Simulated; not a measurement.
# K2CaLiS2, PBE: a self-consistent calculation at fixed positions

Program: an electronic-structure code (development build), plane waves with its own PAW datasets. The cell is a crystal's, with a point defect. It was generated, and needn't be a real material.

## Input

Lengths are in Å, energies in eV and positions fractional. Keys for the starting density, mixing and convergence are left out.

```yaml
crystal:
  lattice:
    - [2.762487, 4.622501, 0.051503]
    - [-2.620425, 4.540481, -0.006782]
    - [0.095723, 0.042404, 9.156242]
  atoms:
    - { symbol: K, position: [0.997753, 0.027656, 0.995534] }
    - { symbol: K, position: [0.944, 0.030207, 0.505433] }
    - { symbol: Ca, position: [0.662805, 0.646676, 0.256576] }
    - { symbol: Li, position: [0.343108, 0.341583, 0.765222] }
    - { symbol: S, position: [0.336516, 0.314246, 0.254516] }
    - { symbol: S, position: [0.659765, 0.635048, 0.754213] }
kpoints:
  mp_grid: { grid: [4, 4, 2], shift: [0.5, 0.0, 0.0] }
magnetization:
  spin_polarized: false
scf:
  occupations: { method: fermi_dirac }
  lower_state_search: "off"
hamiltonian:
  pseudopotentials: { kind: paw }
  xc: pbe
basis:
  ecutwfc: 420
```

## Result

- Free energy: -6905.6879 eV per cell, -1150.9480 eV per atom (its zero depends on the PAW datasets)
- Energy extrapolated to zero smearing: -6905.6490 eV per cell
- Valence electrons: 43
- k-points at the start of the run: 16
- Spin: not polarised

Electrons near each atom are the smooth valence density's integral over a sphere (radii in Å: K 1.40, Ca 1.40, Li 1.40, S 1.32). The spheres may overlap, only waves up to 11 Å⁻¹ are summed, and the values aren't ionic charges.

| Atom | Electrons |
|---|---|
| K 1 | 7.80 |
| K 2 | 7.80 |
| Ca 3 | 8.30 |
| Li 4 | 2.25 |
| S 5 | 5.15 |
| S 6 | 5.08 |

Long-wave Fourier components of the smooth valence density, as its integral over the cell times exp(-iG·r), in electrons:

| h k l | d, Å | Re | Im |
|---|---|---|---|
| 0 0 1 | 9.154 | -0.12 | -5.80 |
| 1 0 0 | 4.702 | 3.17 | 6.90 |
| 1 1 0 | 4.580 | 5.78 | -5.50 |
| 0 1 0 | 4.578 | 2.76 | 0.86 |
| 0 0 2 | 4.577 | -4.92 | 1.41 |
| 1 0 1 | 4.222 | 0.90 | 0.46 |
| 1 0 -1 | 4.144 | -0.09 | -5.03 |
| 0 1 -1 | 4.117 | -0.36 | -2.40 |
| 1 1 1 | 4.111 | -0.93 | 1.57 |
| 1 1 -1 | 4.081 | 1.09 | -5.09 |
| 0 1 1 | 4.073 | 0.51 | 2.19 |
| 1 0 2 | 3.318 | 18.0 | -2.25 |
| 0 1 -2 | 3.259 | 18.4 | -3.86 |
| 1 1 2 | 3.252 | 16.3 | 3.74 |

This state isn't known to be the ground state.
